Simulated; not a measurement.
# Al2Si2Na2, a composed functional: a self-consistent calculation at fixed positions

Program: an electronic-structure code (development build), plane waves with its own PAW datasets. The cell is strained, with displaced atoms. It was generated, and needn't be a real material.

## Input

Lengths are in Å, energies in eV and positions fractional. Keys for the starting density, mixing and convergence are left out.

```yaml
crystal:
  lattice:
    - [4.087623, 0.015461, -0.009889]
    - [0.015461, 4.129096, -0.009195]
    - [-0.017647, -0.016409, 7.402528]
  atoms:
    - { symbol: Al, position: [0.763335, 0.23396, 7.6e-05] }
    - { symbol: Al, position: [0.259547, 0.737466, 0.992297] }
    - { symbol: Si, position: [0.271658, 0.243079, 0.229794] }
    - { symbol: Si, position: [0.751061, 0.736873, 0.779424] }
    - { symbol: Na, position: [0.228781, 0.219495, 0.628701] }
    - { symbol: Na, position: [0.768402, 0.754907, 0.382609] }
kpoints:
  mp_grid: { grid: [5, 4, 3], shift: [0.0, 0.0, 0.5] }
magnetization:
  spin_polarized: false
scf:
  occupations: { method: fermi_dirac, width: 0.1466 }
  lower_state_search: "off"
hamiltonian:
  pseudopotentials: { kind: paw }
  xc: { exchange: { pbe: 0.22, slater: 0.78 }, correlation: lda }
basis:
  ecutwfc: 420
```

## Result

- Free energy: -5225.2502 eV per cell, -870.8750 eV per atom (its zero depends on the PAW datasets)
- Energy extrapolated to zero smearing: -5225.1861 eV per cell
- Valence electrons: 32
- k-points at the start of the run: 31
- Spin: not polarised

Electrons near each atom are the smooth valence density's integral over a sphere (radii in Å: Al 1.40, Si 1.40, Na 1.40). The spheres may overlap, only waves up to 11 Å⁻¹ are summed, and the values aren't ionic charges.

| Atom | Electrons |
|---|---|
| Al 1 | 2.09 |
| Al 2 | 2.10 |
| Si 3 | 3.21 |
| Si 4 | 3.31 |
| Na 5 | 8.31 |
| Na 6 | 8.30 |

Long-wave Fourier components of the smooth valence density, as the integral over the cell of the density times exp(-iG·r), in electrons:

| h k l | d, Å | Re | Im |
|---|---|---|---|
| 0 0 1 | 7.402 | -6.31 | 0.50 |
| 0 1 0 | 4.129 | 1.59 | 0.14 |
| 1 0 0 | 4.088 | 1.59 | 0.05 |
| 0 0 2 | 3.701 | -1.15 | 0.27 |
| 0 1 -1 | 3.613 | -7.44 | -0.96 |
| 0 1 1 | 3.599 | 5.27 | 0.27 |
| 1 0 -1 | 3.586 | -7.76 | -0.64 |
| 1 0 1 | 3.571 | 5.25 | 0.11 |
| 1 1 0 | 2.916 | -13.9 | -1.10 |
| 1 -1 0 | 2.894 | 14.2 | -1.06 |
| 0 1 -2 | 2.762 | 13.2 | 1.98 |
| 1 0 -2 | 2.750 | 13.3 | 1.00 |
| 0 1 2 | 2.750 | -13.2 | -0.14 |
| 1 0 2 | 2.737 | -13.0 | 0.83 |

This state isn't known to be the ground state.
